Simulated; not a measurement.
# YFe2Rh2, PBE: a self-consistent calculation at fixed positions

Program: an electronic-structure code (development build), plane waves with its own PAW datasets. The cell is a known structure type with other elements put in, at an estimated volume. It was generated, and needn't be a real material.

## Input

Lengths are in Å, energies in eV and positions fractional. Keys for the starting density, mixing and convergence are left out.

```yaml
crystal:
  lattice:
    - [0.0, 3.748917, 0.0]
    - [3.748917, 0.0, 0.0]
    - [1.874458, 1.874458, -5.010368]
  atoms:
    - { symbol: "Y", position: [0.0, 0.0, 0.0] }
    - { symbol: Fe, position: [0.75, 0.25, 0.5] }
    - { symbol: Fe, position: [0.25, 0.75, 0.5] }
    - { symbol: Rh, position: [0.375, 0.375, 0.25] }
    - { symbol: Rh, position: [0.625, 0.625, 0.75] }
kpoints:
  mp_grid: { grid: [5, 5, 4], shift: [0.5, 0.5, 0.0] }
magnetization:
  spin_polarized: false
scf:
  occupations: { method: fermi_dirac }
  lower_state_search: "off"
hamiltonian:
  pseudopotentials: { kind: paw }
  xc: pbe
basis:
  ecutwfc: 420
```

## Result

- Free energy: -25614.1163 eV per cell, -5122.8233 eV per atom (its zero depends on the PAW datasets)
- Energy extrapolated to zero smearing: -25613.9798 eV per cell
- Valence electrons: 77
- k-points at the start of the run: 33
- Spin: not polarised

Electrons near each atom are the smooth valence density's integral over a sphere (radii in Å: Y 1.40, Fe 1.40, Rh 1.40). The spheres may overlap, only waves up to 11 Å⁻¹ are summed, and the values aren't ionic charges.

| Atom | Electrons |
|---|---|
| Y 1 | 9.10 |
| Fe 2 | 16.68 |
| Fe 3 | 16.68 |
| Rh 4 | 16.94 |
| Rh 5 | 16.94 |

Long-wave Fourier components of the smooth valence density, as its integral over the cell times exp(-iG·r), in electrons:

| h k l | d, Å | Re | Im |
|---|---|---|---|
| 0 0 1 | 5.010 | -19.9 | 0.00 |
| 0 1 0 | 3.511 | -10.8 | 0.00 |
| 0 1 1 | 3.511 | -10.8 | 0.00 |
| 1 0 1 | 3.511 | -10.8 | 0.00 |
| 1 0 0 | 3.511 | -10.8 | 0.00 |
| 1 1 1 | 2.651 | 2.31 | 0.00 |
| 1 -1 0 | 2.651 | 2.31 | 0.00 |
| 0 0 2 | 2.505 | 6.55 | 0.00 |
| 1 0 2 | 2.494 | 16.8 | 0.00 |
| 0 1 2 | 2.494 | 16.8 | 0.00 |
| 0 1 -1 | 2.494 | 16.8 | 0.00 |
| 1 0 -1 | 2.494 | 16.8 | 0.00 |
| 1 1 0 | 2.343 | 23.1 | 0.00 |
| 1 1 2 | 2.343 | 23.1 | 0.00 |

This state isn't known to be the ground state.
